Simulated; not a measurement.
# ReCl6Ag2, PBE with spin-orbit coupling: a self-consistent calculation at fixed positions

Program: an electronic-structure code (development build), plane waves with its own PAW datasets. The cell is a crystal's, with a point defect. It was generated, and needn't be a real material.

## Input

Lengths are in Å, energies in eV and positions fractional. Keys for the starting density, mixing and convergence are left out.

```yaml
crystal:
  lattice:
    - [6.498099, -0.063136, 0.124211]
    - [-3.303727, 5.649737, -0.150628]
    - [-3.161891, 1.817567, 5.463527]
  atoms:
    - { symbol: Re, position: [0.506898, 0.507851, 0.504268] }
    - { symbol: Cl, position: [0.774843, 0.22636, 0.314323] }
    - { symbol: Ag, position: [0.227521, 0.771116, 0.699718] }
    - { symbol: Cl, position: [0.3732, 0.264344, 0.258531] }
    - { symbol: Cl, position: [0.734518, 0.840924, 0.263341] }
    - { symbol: Cl, position: [0.165857, 0.635638, 0.259238] }
    - { symbol: Cl, position: [0.629182, 0.743457, 0.732193] }
    - { symbol: Ag, position: [0.264339, 0.155432, 0.745625] }
    - { symbol: Cl, position: [0.844191, 0.374545, 0.746202] }
kpoints:
  mp_grid: { grid: [4, 4, 3], shift: [0.0, 0.0, 0.0] }
magnetization:
  noncollinear: true
  spin_orbit: true
scf:
  occupations: { method: fermi_dirac }
hamiltonian:
  pseudopotentials: { kind: paw_fr }
  xc: pbe
basis:
  ecutwfc: 420
```

## Result

- Free energy: -32557.1743 eV per cell, -3617.4638 eV per atom (its zero depends on the PAW datasets)
- Energy extrapolated to zero smearing: -32557.0633 eV per cell
- Valence electrons: 95
- k-points at the start of the run: 26
- Spin: spinor wavefunctions, with every site's spin moment under 0.01 μB

Electrons near each atom are the smooth valence density's integral over a sphere (radii in Å: Re 1.40, Cl 1.28, Ag 1.40). The spheres may overlap, only waves up to 11 Å⁻¹ are summed, and the values aren't ionic charges.

| Atom | Electrons |
|---|---|
| Re 1 | 13.90 |
| Cl 2 | 6.09 |
| Ag 3 | 17.93 |
| Cl 4 | 6.20 |
| Cl 5 | 6.25 |
| Cl 6 | 6.21 |
| Cl 7 | 6.30 |
| Ag 8 | 18.12 |
| Cl 9 | 6.25 |

Long-wave Fourier components of the smooth valence density, as its integral over the cell times exp(-iG·r), in electrons:

| h k l | d, Å | Re | Im |
|---|---|---|---|
| 0 0 1 | 5.550 | -22.0 | 21.7 |
| 0 1 0 | 5.371 | -5.21 | 2.61 |
| 1 0 0 | 5.316 | -12.7 | -21.1 |
| 1 -1 -1 | 5.288 | -20.5 | 1.99 |
| 1 -1 0 | 4.794 | 5.10 | -9.31 |
| 1 0 -1 | 4.597 | -13.4 | 1.87 |
| 0 1 1 | 4.590 | 5.10 | 3.19 |
| 0 1 -1 | 3.394 | 12.0 | -9.74 |
| 1 0 1 | 3.363 | 29.8 | 2.71 |
| 1 -1 -2 | 3.280 | 13.3 | 4.52 |
| 1 -2 -1 | 3.270 | 19.0 | -7.71 |
| 2 -1 -1 | 3.247 | 8.59 | 7.94 |
| 1 1 0 | 3.217 | 7.61 | -5.38 |
| 1 -1 1 | 2.934 | 7.39 | -0.88 |

A later search on this cell and these settings reached a state 4.9 meV per atom lower, so the state above isn't the ground state.
